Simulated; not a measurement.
# Rb3Cl6Sc, r2SCAN: a self-consistent calculation at fixed positions

Program: an electronic-structure code (development build), plane waves with its own PAW datasets. The cell is strained, with displaced atoms. It was generated, and needn't be a real material.

## Input

Lengths are in Å, energies in eV and positions fractional. Keys for the starting density, mixing and convergence are left out.

```yaml
crystal:
  lattice:
    - [0.103808, 5.368914, 5.241895]
    - [5.298082, 0.133232, 5.21247]
    - [5.35035, 5.391758, 0.080964]
  atoms:
    - { symbol: Rb, position: [0.232111, 0.253005, 0.269532] }
    - { symbol: Rb, position: [0.741239, 0.746121, 0.753123] }
    - { symbol: Rb, position: [0.492261, 0.487488, 0.516321] }
    - { symbol: Cl, position: [0.220852, 0.777198, 0.774562] }
    - { symbol: Cl, position: [0.775059, 0.21664, 0.756538] }
    - { symbol: Cl, position: [0.76801, 0.215944, 0.23413] }
    - { symbol: Cl, position: [0.215208, 0.776671, 0.231489] }
    - { symbol: Cl, position: [0.757063, 0.781621, 0.242744] }
    - { symbol: Cl, position: [0.2454, 0.204659, 0.774386] }
    - { symbol: Sc, position: [0.973803, 0.992248, 0.017849] }
kpoints:
  mp_grid: { grid: [3, 3, 3], shift: [0.0, 0.5, 0.0] }
magnetization:
  spin_polarized: false
scf:
  occupations: { method: fermi_dirac }
  lower_state_search: "off"
hamiltonian:
  pseudopotentials: { kind: paw }
  xc: r2scan
basis:
  ecutwfc: 500
```

## Result

- Free energy: -18498.0157 eV per cell, -1849.8016 eV per atom (its zero depends on the PAW datasets)
- Energy extrapolated to zero smearing: -18498.0157 eV per cell
- Valence electrons: 80
- k-points at the start of the run: 14
- Spin: not polarised

Electrons near each atom are the smooth valence density's integral over a sphere (radii in Å: Rb 1.40, Cl 1.28, Sc 1.40). The spheres may overlap, only waves up to 11 Å⁻¹ are summed, and the values aren't ionic charges.

| Atom | Electrons |
|---|---|
| Rb 1 | 7.43 |
| Rb 2 | 7.43 |
| Rb 3 | 7.60 |
| Cl 4 | 6.30 |
| Cl 5 | 6.30 |
| Cl 6 | 6.32 |
| Cl 7 | 6.29 |
| Cl 8 | 6.36 |
| Cl 9 | 6.30 |
| Sc 10 | 9.91 |

Long-wave Fourier components of the smooth valence density, as its integral over the cell times exp(-iG·r), in electrons:

| h k l | d, Å | Re | Im |
|---|---|---|---|
| 1 1 1 | 6.191 | 7.75 | 0.80 |
| 0 0 1 | 6.065 | 4.89 | -0.22 |
| 1 0 0 | 6.033 | 6.73 | 1.19 |
| 0 1 0 | 5.988 | 9.11 | 0.08 |
| 1 0 1 | 5.311 | 14.0 | -1.45 |
| 0 1 1 | 5.270 | 14.0 | 0.81 |
| 1 1 0 | 5.186 | 13.7 | 2.39 |
| 1 1 2 | 3.797 | 14.5 | -2.95 |
| 2 1 1 | 3.750 | 14.2 | 3.13 |
| 1 2 1 | 3.714 | 15.0 | 2.18 |
| 1 -1 0 | 3.687 | 14.7 | 0.88 |
| 1 0 -1 | 3.679 | 13.7 | 3.37 |
| 0 1 -1 | 3.672 | 14.4 | 2.64 |
| 2 1 2 | 3.241 | 0.78 | 0.67 |

This state isn't known to be the ground state.
